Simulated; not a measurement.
# ThC, r2SCAN: a self-consistent calculation at fixed positions

Program: an electronic-structure code (development build), plane waves with its own PAW datasets. The cell matches entry 2106136 of the Crystallography Open Database, at 1.016 times its volume per atom.

## Input

Lengths are in Å, energies in eV and positions fractional. Keys for the starting density, mixing and convergence are left out.

```yaml
crystal:
  lattice:
    - [0.0, 2.9184, 2.9184]
    - [2.9184, 0.0, 2.9184]
    - [2.9184, 2.9184, 0.0]
  atoms:
    - { symbol: Th, position: [0.0, 0.0, 0.0] }
    - { symbol: C, position: [0.5, 0.5, 0.5] }
kpoints:
  mp_grid: { grid: [5, 5, 5], shift: [0.0, 0.0, 0.0] }
magnetization:
  spin_polarized: false
scf:
  occupations: { method: tetrahedron }
  lower_state_search: "off"
hamiltonian:
  pseudopotentials: { kind: paw }
  xc: r2scan
basis:
  ecutwfc: 500
```

## Result

- Free energy: -13496.0698 eV per cell, -6748.0349 eV per atom (its zero depends on the PAW datasets)
- Valence electrons: 16
- k-points at the start of the run: 10
- Spin: not polarised

Electrons near each atom are the smooth valence density's integral over a sphere (radii in Å: Th 1.40, C 1.06). The spheres may overlap, only waves up to 11 Å⁻¹ are summed, and the values aren't ionic charges.

| Atom | Electrons |
|---|---|
| Th 1 | 8.31 |
| C 2 | 3.41 |

Long-wave Fourier components of the smooth valence density, as its integral over the cell times exp(-iG·r), in electrons:

| h k l | d, Å | Re | Im |
|---|---|---|---|
| 0 0 1 | 3.370 | 1.89 | 0.00 |
| 0 1 0 | 3.370 | 1.89 | 0.00 |
| 1 0 0 | 3.370 | 1.89 | 0.00 |
| 1 1 1 | 3.370 | 1.89 | 0.00 |
| 0 1 1 | 2.918 | 5.90 | 0.00 |
| 1 0 1 | 2.918 | 5.90 | 0.00 |
| 1 1 0 | 2.918 | 5.90 | 0.00 |
| 0 1 -1 | 2.064 | 2.36 | 0.00 |
| 1 0 -1 | 2.064 | 2.36 | 0.00 |
| 1 1 2 | 2.064 | 2.36 | 0.00 |
| 1 2 1 | 2.064 | 2.36 | 0.00 |
| 1 -1 0 | 2.064 | 2.36 | 0.00 |
| 2 1 1 | 2.064 | 2.36 | 0.00 |
| 0 1 2 | 1.760 | -0.22 | 0.00 |

This state isn't known to be the ground state.
